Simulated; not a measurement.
# Os3Sc, r2SCAN: a self-consistent calculation at fixed positions

Program: an electronic-structure code (development build), plane waves with its own PAW datasets. The cell is a known structure type with other elements put in, at an estimated volume. It was generated, and needn't be a real material.

## Input

Lengths are in Å, energies in eV and positions fractional. Keys for the starting density, mixing and convergence are left out.

```yaml
crystal:
  lattice:
    - [3.916982, 0.0, 0.0]
    - [0.0, 3.916982, 0.0]
    - [0.0, 0.0, 3.916982]
  atoms:
    - { symbol: Os, position: [0.0, 0.5, 0.5] }
    - { symbol: Os, position: [0.5, 0.0, 0.5] }
    - { symbol: Os, position: [0.5, 0.5, 0.0] }
    - { symbol: Sc, position: [0.0, 0.0, 0.0] }
kpoints:
  mp_grid: { grid: [5, 5, 5], shift: [0.0, 0.0, 0.0] }
magnetization:
  spin_polarized: false
scf:
  occupations: { method: fermi_dirac, width: 0.0274 }
  lower_state_search: "off"
hamiltonian:
  pseudopotentials: { kind: paw }
  xc: r2scan
basis:
  ecutwfc: 500
```

## Result

- Free energy: -36333.0702 eV per cell, -9083.2675 eV per atom (its zero depends on the PAW datasets)
- Energy extrapolated to zero smearing: -36333.0603 eV per cell
- Valence electrons: 59
- k-points at the start of the run: 10
- Spin: not polarised

Electrons near each atom are the smooth valence density's integral over a sphere (radii in Å: Os 1.40, Sc 1.40). The spheres may overlap, only waves up to 11 Å⁻¹ are summed, and the values aren't ionic charges.

| Atom | Electrons |
|---|---|
| Os 1 | 15.03 |
| Os 2 | 15.03 |
| Os 3 | 15.03 |
| Sc 4 | 10.14 |

Long-wave Fourier components of the smooth valence density, as its integral over the cell times exp(-iG·r), in electrons:

| h k l | d, Å | Re | Im |
|---|---|---|---|
| 0 0 1 | 3.917 | -3.54 | 0.00 |
| 0 1 0 | 3.917 | -3.54 | 0.00 |
| 1 0 0 | 3.917 | -3.54 | 0.00 |
| 0 1 1 | 2.770 | -2.44 | 0.00 |
| 0 1 -1 | 2.770 | -2.44 | 0.00 |
| 1 0 1 | 2.770 | -2.44 | 0.00 |
| 1 0 -1 | 2.770 | -2.44 | 0.00 |
| 1 1 0 | 2.770 | -2.44 | 0.00 |
| 1 -1 0 | 2.770 | -2.44 | 0.00 |
| 1 1 1 | 2.261 | 23.6 | 0.00 |
| 1 1 -1 | 2.261 | 23.6 | 0.00 |
| 1 -1 1 | 2.261 | 23.6 | 0.00 |
| 1 -1 -1 | 2.261 | 23.6 | 0.00 |
| 0 0 2 | 1.958 | 18.5 | 0.00 |

This state isn't known to be the ground state.
